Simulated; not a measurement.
# O6Si2Mg2, a composed functional: a self-consistent calculation at fixed positions

Program: an electronic-structure code (development build), plane waves with its own PAW datasets. The cell matches entry 1528946 of the Crystallography Open Database, at 0.979 times its volume per atom.

## Input

Lengths are in Å, energies in eV and positions fractional. Keys for the starting density, mixing and convergence are left out.

```yaml
crystal:
  lattice:
    - [2.444292, 0.0, 0.0]
    - [1.222146, -3.99754, 0.0]
    - [0.0, 0.0, -6.064069]
  atoms:
    - { symbol: O, position: [0.073, 0.854, 0.75] }
    - { symbol: O, position: [0.927, 0.146, 0.25] }
    - { symbol: Si, position: [0.0, 0.0, 0.0] }
    - { symbol: Si, position: [0.0, 0.0, 0.5] }
    - { symbol: O, position: [0.363, 0.274, 0.559] }
    - { symbol: O, position: [0.637, 0.726, 0.059] }
    - { symbol: O, position: [0.637, 0.726, 0.441] }
    - { symbol: O, position: [0.363, 0.274, 0.941] }
    - { symbol: Mg, position: [0.253, 0.494, 0.25] }
    - { symbol: Mg, position: [0.747, 0.506, 0.75] }
kpoints:
  mp_grid: { grid: [6, 3, 2], shift: [0, 0, 0] }
magnetization:
  spin_polarized: false
scf:
  occupations: { method: fermi_dirac, width: 0.0131 }
hamiltonian:
  pseudopotentials: { kind: paw }
  xc: { preset: r2scan0, exx: 0.393 }
basis:
  ecutwfc: 500
```

## Result

The hybrid ran on the mesh above. Its free energy and density were then corrected to a 8×5×3 mesh, by adding the change that an r2SCAN run showed between the two meshes.

- Free energy: -8544.9419 eV per cell, -854.4942 eV per atom (its zero depends on the PAW datasets)
- Valence electrons: 64
- k-points at the start of the run: 20
- Spin: not polarised

Electrons near each atom are the smooth valence density's integral over a sphere (radii in Å: O 0.95, Si 1.40, Mg 1.40). The spheres may overlap, only waves up to 11 Å⁻¹ are summed, and the values aren't ionic charges.

| Atom | Electrons |
|---|---|
| O 1 | 6.34 |
| O 2 | 6.34 |
| Si 3 | 9.34 |
| Si 4 | 9.34 |
| O 5 | 6.26 |
| O 6 | 6.26 |
| O 7 | 6.26 |
| O 8 | 6.26 |
| Mg 9 | 11.78 |
| Mg 10 | 11.78 |

Long-wave Fourier components of the smooth valence density, as its integral over the cell times exp(-iG·r), in electrons:

| h k l | d, Å | Re | Im |
|---|---|---|---|
| 0 1 0 | 3.998 | -9.22 | 0.00 |
| 0 1 1 | 3.338 | -1.38 | 0.00 |
| 0 1 -1 | 3.338 | 1.38 | 0.00 |
| 0 0 2 | 3.032 | -8.07 | 0.00 |
| 0 1 2 | 2.416 | 7.25 | 0.00 |
| 0 1 -2 | 2.416 | 7.25 | 0.00 |
| 1 0 0 | 2.337 | -2.68 | 0.00 |
| 1 1 0 | 2.337 | -2.68 | 0.00 |
| 1 0 1 | 2.181 | -5.12 | 0.00 |
| 1 0 -1 | 2.181 | 5.12 | 0.00 |
| 1 1 1 | 2.181 | 5.12 | 0.00 |
| 1 1 -1 | 2.181 | -5.12 | 0.00 |
| 0 2 0 | 1.999 | -2.12 | 0.00 |
| 0 2 1 | 1.898 | -6.14 | 0.00 |

This state isn't known to be the ground state.
